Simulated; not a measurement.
# Au4Y8N4Sc6Si12, PBE: a self-consistent calculation at fixed positions

Program: an electronic-structure code (development build), plane waves with its own PAW datasets. The cell is a stack of two films. It was generated, and needn't be a real material.

## Input

Lengths are in Å, energies in eV and positions fractional. Keys for the starting density, mixing and convergence are left out.

```yaml
crystal:
  lattice:
    - [4.432589, -0.084697, -0.119521]
    - [-0.069688, 3.726099, -0.038889]
    - [-1.029969, -0.407304, 39.767867]
  atoms:
    - { symbol: Au, position: [0.743629, 0.218045, 0.167177] }
    - { symbol: Au, position: [0.731297, 0.723301, 0.434172] }
    - { symbol: Au, position: [0.25228, 0.255051, 0.208975] }
    - { symbol: Au, position: [0.231951, 0.732104, 0.477377] }
    - { symbol: "Y", position: [0.731993, 0.20896, 0.072465] }
    - { symbol: "Y", position: [0.760906, 0.727143, 0.341252] }
    - { symbol: "Y", position: [0.247032, 0.725333, 0.037041] }
    - { symbol: "Y", position: [0.236349, 0.18942, 0.305179] }
    - { symbol: "N", position: [0.741244, 0.708223, 0.026929] }
    - { symbol: "N", position: [0.749173, 0.217123, 0.291148] }
    - { symbol: "N", position: [0.239679, 0.225963, 0.084819] }
    - { symbol: "N", position: [0.231959, 0.742358, 0.351292] }
    - { symbol: "Y", position: [0.757203, 0.72392, 0.241372] }
    - { symbol: "Y", position: [0.737426, 0.229068, 0.509986] }
    - { symbol: "Y", position: [0.245996, 0.736515, 0.13314] }
    - { symbol: "Y", position: [0.227799, 0.214153, 0.401019] }
    - { symbol: Sc, position: [0.148314, 0.489618, 0.580219] }
    - { symbol: Sc, position: [0.141957, 0.973068, 0.654559] }
    - { symbol: Sc, position: [0.152906, 0.488441, 0.730877] }
    - { symbol: Sc, position: [0.133855, 0.978554, 0.801948] }
    - { symbol: Sc, position: [0.142154, 0.440527, 0.875305] }
    - { symbol: Sc, position: [0.137026, 0.961259, 0.949872] }
    - { symbol: Si, position: [0.651931, 0.973407, 0.560052] }
    - { symbol: Si, position: [0.64534, 0.452679, 0.63132] }
    - { symbol: Si, position: [0.654926, 0.969403, 0.704429] }
    - { symbol: Si, position: [0.639889, 0.460147, 0.77916] }
    - { symbol: Si, position: [0.650081, 0.971427, 0.852861] }
    - { symbol: Si, position: [0.653149, 0.457042, 0.926048] }
    - { symbol: Si, position: [0.651983, 0.951077, 0.607963] }
    - { symbol: Si, position: [0.657995, 0.474024, 0.679663] }
    - { symbol: Si, position: [0.650407, 0.953374, 0.754946] }
    - { symbol: Si, position: [0.63635, 0.445508, 0.825487] }
    - { symbol: Si, position: [0.646184, 0.968226, 0.901348] }
    - { symbol: Si, position: [0.644954, 0.446077, 0.975098] }
kpoints:
  mp_grid: { grid: [4, 5, 1], shift: [0.5, 0.0, 0.0] }
magnetization:
  spin_polarized: false
scf:
  occupations: { method: fermi_dirac }
  lower_state_search: "off"
hamiltonian:
  pseudopotentials: { kind: paw }
  xc: pbe
basis:
  ecutwfc: 420
```

## Result

- Free energy: -105372.1642 eV per cell, -3099.1813 eV per atom (its zero depends on the PAW datasets)
- Energy extrapolated to zero smearing: -105371.8220 eV per cell
- Valence electrons: 298
- k-points at the start of the run: 10
- Spin: not polarised

Electrons near each atom are the smooth valence density's integral over a sphere (radii in Å: Au 1.40, Y 1.40, N 1.02, Sc 1.40, Si 1.40). The spheres may overlap, only waves up to 11 Å⁻¹ are summed, and the values aren't ionic charges.

| Atom | Electrons |
|---|---|
| Au 1 | 17.82 |
| Au 2 | 17.81 |
| Au 3 | 17.83 |
| Au 4 | 17.81 |
| Y 5 | 9.07 |
| Y 6 | 9.12 |
| Y 7 | 9.06 |
| Y 8 | 9.06 |
| N 9 | 4.76 |
| N 10 | 4.73 |
| N 11 | 4.76 |
| N 12 | 4.81 |
| Y 13 | 8.69 |
| Y 14 | 9.03 |
| Y 15 | 8.70 |
| Y 16 | 8.71 |
| Sc 17 | 9.44 |
| Sc 18 | 9.55 |
| Sc 19 | 9.54 |
| Sc 20 | 9.57 |
| Sc 21 | 9.53 |
| Sc 22 | 9.46 |
| Si 23 | 4.06 |
| Si 24 | 4.43 |
| Si 25 | 4.27 |
| Si 26 | 4.52 |
| Si 27 | 4.29 |
| Si 28 | 4.33 |
| Si 29 | 4.46 |
| Si 30 | 4.38 |
| Si 31 | 4.32 |
| Si 32 | 4.41 |
| Si 33 | 4.38 |
| Si 34 | 3.51 |

Long-wave Fourier components of the smooth valence density, as its integral over the cell times exp(-iG·r), in electrons:

| h k l | d, Å | Re | Im |
|---|---|---|---|
| 0 0 1 | 39.718 | -9.89 | -28.5 |
| 0 0 2 | 19.859 | -2.33 | -1.81 |
| 0 0 3 | 13.239 | -23.5 | -12.5 |
| 0 0 4 | 9.930 | 2.28 | 21.8 |
| 0 0 5 | 7.944 | 5.09 | -13.5 |
| 0 0 6 | 6.620 | 6.80 | 1.72 |
| 0 0 7 | 5.674 | -12.0 | -34.7 |
| 0 0 8 | 4.965 | -27.2 | 8.55 |
| 1 0 0 | 4.426 | 15.4 | -16.1 |
| 1 0 -1 | 4.424 | -12.1 | -11.4 |
| 0 0 9 | 4.413 | -3.09 | 3.51 |
| 1 0 1 | 4.373 | 11.0 | 7.07 |
| 1 0 -2 | 4.369 | -3.37 | -1.03 |
| 1 0 2 | 4.271 | -2.25 | 5.65 |

This state isn't known to be the ground state.
